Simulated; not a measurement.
# Ag2Se4Al2, PBE: a self-consistent calculation at fixed positions

Program: an electronic-structure code (development build), plane waves with its own PAW datasets. The cell is a slab in vacuum. It was generated, and needn't be a real material.

## Input

Lengths are in Å, energies in eV and positions fractional. Keys for the starting density, mixing and convergence are left out.

```yaml
crystal:
  lattice:
    - [5.868001, 0.0, 0.0]
    - [2.910529, 6.13112, 0.0]
    - [0.0, 0.0, 16.667272]
  atoms:
    - { symbol: Ag, position: [0.791606, 0.455411, 0.286347] }
    - { symbol: Ag, position: [0.092773, 0.829865, 0.207536] }
    - { symbol: Se, position: [0.326528, 0.89062, 0.096528] }
    - { symbol: Se, position: [0.995688, 0.515433, 0.166795] }
    - { symbol: Se, position: [0.663659, 0.139498, 0.249812] }
    - { symbol: Se, position: [0.610871, 0.288915, 0.01958] }
    - { symbol: Al, position: [0.389082, 0.212246, 0.130256] }
    - { symbol: Al, position: [0.708872, 0.586573, 0.057189] }
kpoints:
  mp_grid: { grid: [4, 3, 1], shift: [0.5, 0.0, 0.0] }
magnetization:
  spin_polarized: false
scf:
  occupations: { method: fermi_dirac }
  lower_state_search: "off"
hamiltonian:
  pseudopotentials: { kind: paw }
  xc: pbe
basis:
  ecutwfc: 420
```

## Result

- Free energy: -38133.9769 eV per cell, -4766.7471 eV per atom (its zero depends on the PAW datasets)
- Energy extrapolated to zero smearing: -38133.9688 eV per cell
- Valence electrons: 108
- k-points at the start of the run: 6
- Spin: not polarised

Electrons near each atom are the smooth valence density's integral over a sphere (radii in Å: Ag 1.40, Se 1.40, Al 1.40). The spheres may overlap, only waves up to 11 Å⁻¹ are summed, and the values aren't ionic charges.

| Atom | Electrons |
|---|---|
| Ag 1 | 17.96 |
| Ag 2 | 18.10 |
| Se 3 | 15.14 |
| Se 4 | 15.25 |
| Se 5 | 15.01 |
| Se 6 | 15.02 |
| Al 7 | 2.15 |
| Al 8 | 2.03 |

Long-wave Fourier components of the smooth valence density, as its integral over the cell times exp(-iG·r), in electrons:

| h k l | d, Å | Re | Im |
|---|---|---|---|
| 0 0 1 | 16.667 | 41.8 | -79.6 |
| 0 0 2 | 8.334 | -32.6 | -36.1 |
| 0 1 0 | 6.131 | -6.55 | -5.48 |
| 0 1 1 | 5.754 | 5.51 | 4.19 |
| 0 1 -1 | 5.754 | 0.88 | -6.45 |
| 0 0 3 | 5.556 | -6.53 | 17.3 |
| 1 0 0 | 5.301 | 5.61 | 16.2 |
| 1 1 0 | 5.285 | 18.2 | -0.36 |
| 1 0 1 | 5.052 | 5.32 | -22.2 |
| 1 0 -1 | 5.052 | -20.3 | 9.57 |
| 1 1 1 | 5.038 | 8.17 | -6.27 |
| 1 1 -1 | 5.038 | 10.3 | 11.1 |
| 0 1 2 | 4.939 | 19.1 | -15.0 |
| 0 1 -2 | 4.939 | -9.49 | 0.00 |

This state isn't known to be the ground state.
